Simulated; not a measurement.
# Cs2Al2F6, r2SCAN: a self-consistent calculation at fixed positions

Program: an electronic-structure code (development build), plane waves with its own PAW datasets. The cell is a known structure type with other elements put in, then strained and with its atoms displaced. It was generated, and needn't be a real material.

## Input

Lengths are in Å, energies in eV and positions fractional. Keys for the starting density, mixing and convergence are left out.

```yaml
crystal:
  lattice:
    - [3.189671, 1.794182, 4.991454]
    - [-3.171856, 1.668048, 5.026515]
    - [-0.100327, -3.740951, 5.111548]
  atoms:
    - { symbol: Cs, position: [0.252052, 0.236662, 0.239247] }
    - { symbol: Cs, position: [0.727945, 0.746238, 0.749711] }
    - { symbol: Al, position: [0.994416, 0.988471, 0.997297] }
    - { symbol: Al, position: [0.495195, 0.48374, 0.501324] }
    - { symbol: F, position: [0.786664, 0.68435, 0.272468] }
    - { symbol: F, position: [0.27905, 0.785919, 0.687028] }
    - { symbol: F, position: [0.694882, 0.288469, 0.769547] }
    - { symbol: F, position: [0.783402, 0.192348, 0.27953] }
    - { symbol: F, position: [0.182635, 0.284377, 0.777956] }
    - { symbol: F, position: [0.285593, 0.777792, 0.18131] }
kpoints:
  mp_grid: { grid: [4, 4, 4], shift: [0.0, 0.0, 0.5] }
magnetization:
  spin_polarized: false
scf:
  occupations: { method: fermi_dirac }
  lower_state_search: "off"
hamiltonian:
  pseudopotentials: { kind: paw }
  xc: r2scan
basis:
  ecutwfc: 500
```

## Result

- Free energy: -17319.4547 eV per cell, -1731.9455 eV per atom (its zero depends on the PAW datasets)
- Energy extrapolated to zero smearing: -17319.4181 eV per cell
- Valence electrons: 66
- k-points at the start of the run: 32
- Spin: not polarised

Electrons near each atom are the smooth valence density's integral over a sphere (radii in Å: Cs 1.40, Al 1.40, F 0.96). The spheres may overlap, only waves up to 11 Å⁻¹ are summed, and the values aren't ionic charges.

| Atom | Electrons |
|---|---|
| Cs 1 | 6.72 |
| Cs 2 | 6.73 |
| Al 3 | 1.70 |
| Al 4 | 1.71 |
| F 5 | 6.69 |
| F 6 | 6.69 |
| F 7 | 6.70 |
| F 8 | 6.69 |
| F 9 | 6.70 |
| F 10 | 6.70 |

Long-wave Fourier components of the smooth valence density, as its integral over the cell times exp(-iG·r), in electrons:

| h k l | d, Å | Re | Im |
|---|---|---|---|
| 0 0 1 | 5.202 | 0.41 | 0.17 |
| 1 0 0 | 5.199 | -0.23 | 0.09 |
| 0 1 0 | 5.073 | -0.32 | -0.06 |
| 1 1 1 | 5.040 | 0.28 | 0.01 |
| 0 1 1 | 4.556 | 3.29 | -4.28 |
| 1 0 1 | 4.417 | 3.62 | -5.45 |
| 1 1 0 | 4.354 | 3.76 | -6.68 |
| 1 0 -1 | 3.217 | -3.49 | -0.13 |
| 1 -1 0 | 3.179 | -4.15 | -0.04 |
| 1 1 2 | 3.164 | -2.84 | -2.61 |
| 0 1 -1 | 3.109 | -3.90 | 0.98 |
| 2 1 1 | 3.093 | -3.40 | -3.07 |
| 1 2 1 | 3.083 | -3.35 | -2.63 |
| 1 -1 -1 | 2.763 | 1.00 | 0.37 |

This state isn't known to be the ground state.
